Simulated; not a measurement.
# Zn2P2Ca, PBE: a self-consistent calculation at fixed positions

Program: an electronic-structure code (development build), plane waves with its own PAW datasets. The cell is strained, with displaced atoms. It was generated, and needn't be a real material.

## Input

Lengths are in Å, energies in eV and positions fractional. Keys for the starting density, mixing and convergence are left out.

```yaml
crystal:
  lattice:
    - [2.019907, 3.511395, -0.023323]
    - [-2.089886, 3.551798, 0.016331]
    - [-0.06713, -0.006834, 6.822283]
  atoms:
    - { symbol: Zn, position: [0.317884, 0.336373, 0.631135] }
    - { symbol: Zn, position: [0.675565, 0.671648, 0.367504] }
    - { symbol: P, position: [0.358523, 0.330216, 0.2524] }
    - { symbol: P, position: [0.676447, 0.661586, 0.727658] }
    - { symbol: Ca, position: [0.000749, 0.008208, 0.006692] }
kpoints:
  mp_grid: { grid: [5, 5, 3], shift: [0.0, 0.0, 0.5] }
magnetization:
  spin_polarized: false
scf:
  occupations: { method: gaussian, width: 0.0212 }
  lower_state_search: "off"
hamiltonian:
  pseudopotentials: { kind: paw }
  xc: pbe
basis:
  ecutwfc: 420
```

## Result

- Free energy: -9969.7591 eV per cell, -1993.9518 eV per atom (its zero depends on the PAW datasets)
- Energy extrapolated to zero smearing: -9969.7591 eV per cell
- Valence electrons: 44
- k-points at the start of the run: 38
- Spin: not polarised

Electrons near each atom are the smooth valence density's integral over a sphere (radii in Å: Zn 1.40, P 1.39, Ca 1.40). The spheres may overlap, only waves up to 11 Å⁻¹ are summed, and the values aren't ionic charges.

| Atom | Electrons |
|---|---|
| Zn 1 | 11.31 |
| Zn 2 | 11.31 |
| P 3 | 4.62 |
| P 4 | 4.63 |
| Ca 5 | 8.46 |

Long-wave Fourier components of the smooth valence density, as its integral over the cell times exp(-iG·r), in electrons:

| h k l | d, Å | Re | Im |
|---|---|---|---|
| 0 0 1 | 6.821 | -6.93 | -0.47 |
| 0 1 0 | 3.582 | -5.27 | -0.18 |
| 1 1 0 | 3.531 | -6.31 | -0.10 |
| 1 0 0 | 3.521 | -4.21 | 0.12 |
| 0 0 2 | 3.411 | 0.03 | -1.14 |
| 0 1 1 | 3.192 | 19.4 | -1.23 |
| 1 0 -1 | 3.152 | 2.90 | -0.51 |
| 0 1 -1 | 3.151 | 4.17 | -0.04 |
| 1 1 -1 | 3.139 | 19.5 | 0.29 |
| 1 1 1 | 3.133 | 5.66 | -0.64 |
| 1 0 1 | 3.106 | 19.0 | 0.28 |
| 0 1 2 | 2.490 | -6.38 | -0.22 |
| 1 0 -2 | 2.472 | 19.5 | 0.34 |
| 1 1 -2 | 2.456 | -5.68 | 0.02 |

This state isn't known to be the ground state.
